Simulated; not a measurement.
# Mo4S8Al, a composed functional: a self-consistent calculation at fixed positions

Program: an electronic-structure code (development build), plane waves with its own PAW datasets. The cell is a slab in vacuum. It was generated, and needn't be a real material.

## Input

Lengths are in Å, energies in eV and positions fractional. Keys for the starting density, mixing and convergence are left out.

```yaml
crystal:
  lattice:
    - [6.788414, 0.0, 0.0]
    - [3.303234, 5.900451, 0.0]
    - [0.0, 0.0, 17.624345]
  atoms:
    - { symbol: Mo, position: [0.418543, 0.471567, 0.042498] }
    - { symbol: S, position: [0.773618, 0.768516, 0.106057] }
    - { symbol: S, position: [0.21441, 0.792995, 0.124109] }
    - { symbol: S, position: [0.736839, 0.25905, 0.104159] }
    - { symbol: S, position: [0.88623, 0.914651, 0.267514] }
    - { symbol: Al, position: [0.24653, 0.214856, 0.244416] }
    - { symbol: S, position: [0.904686, 0.383476, 0.281606] }
    - { symbol: S, position: [0.409617, 0.907433, 0.290311] }
    - { symbol: S, position: [0.269037, 0.256585, 0.107623] }
    - { symbol: S, position: [0.390727, 0.437101, 0.292941] }
    - { symbol: Mo, position: [0.838891, 0.463889, 0.031187] }
    - { symbol: Mo, position: [0.448811, 0.840191, 0.039994] }
    - { symbol: Mo, position: [0.586133, 0.559689, 0.172539] }
kpoints:
  mp_grid: { grid: [3, 3, 1], shift: [0.0, 0.5, 0.0] }
magnetization:
  spin_polarized: false
scf:
  occupations: { method: fermi_dirac, width: 0.0187 }
  lower_state_search: "off"
hamiltonian:
  pseudopotentials: { kind: paw }
  xc: { exchange: pbe, correlation: pbe }
basis:
  ecutwfc: 420
```

## Result

- Free energy: -27572.9183 eV per cell, -2120.9937 eV per atom (its zero depends on the PAW datasets)
- Energy extrapolated to zero smearing: -27572.9078 eV per cell
- Valence electrons: 107
- k-points at the start of the run: 5
- Spin: not polarised

Electrons near each atom are the smooth valence density's integral over a sphere (radii in Å: Mo 1.40, S 1.32, Al 1.40). The spheres may overlap, only waves up to 11 Å⁻¹ are summed, and the values aren't ionic charges.

| Atom | Electrons |
|---|---|
| Mo 1 | 12.88 |
| S 2 | 5.46 |
| S 3 | 5.49 |
| S 4 | 5.94 |
| S 5 | 4.75 |
| Al 6 | 2.87 |
| S 7 | 5.20 |
| S 8 | 5.28 |
| S 9 | 5.35 |
| S 10 | 5.06 |
| Mo 11 | 12.79 |
| Mo 12 | 12.80 |
| Mo 13 | 12.76 |

Long-wave Fourier components of the smooth valence density, as its integral over the cell times exp(-iG·r), in electrons:

| h k l | d, Å | Re | Im |
|---|---|---|---|
| 0 0 1 | 17.624 | 59.4 | -62.7 |
| 0 0 2 | 8.812 | 8.67 | -41.1 |
| 1 0 0 | 5.923 | -24.7 | 5.09 |
| 0 1 0 | 5.901 | -25.8 | 7.64 |
| 0 0 3 | 5.875 | 16.2 | -21.4 |
| 1 1 0 | 5.845 | 8.69 | -23.1 |
| 1 0 1 | 5.615 | -14.9 | 16.8 |
| 1 0 -1 | 5.615 | -20.6 | -7.79 |
| 0 1 1 | 5.595 | -16.1 | 18.2 |
| 0 1 -1 | 5.595 | -23.4 | -4.90 |
| 1 1 1 | 5.548 | -5.12 | -23.3 |
| 1 1 -1 | 5.548 | 15.8 | -10.5 |
| 1 0 2 | 4.916 | -2.80 | 13.3 |
| 1 0 -2 | 4.916 | -11.9 | -13.2 |

This state isn't known to be the ground state.
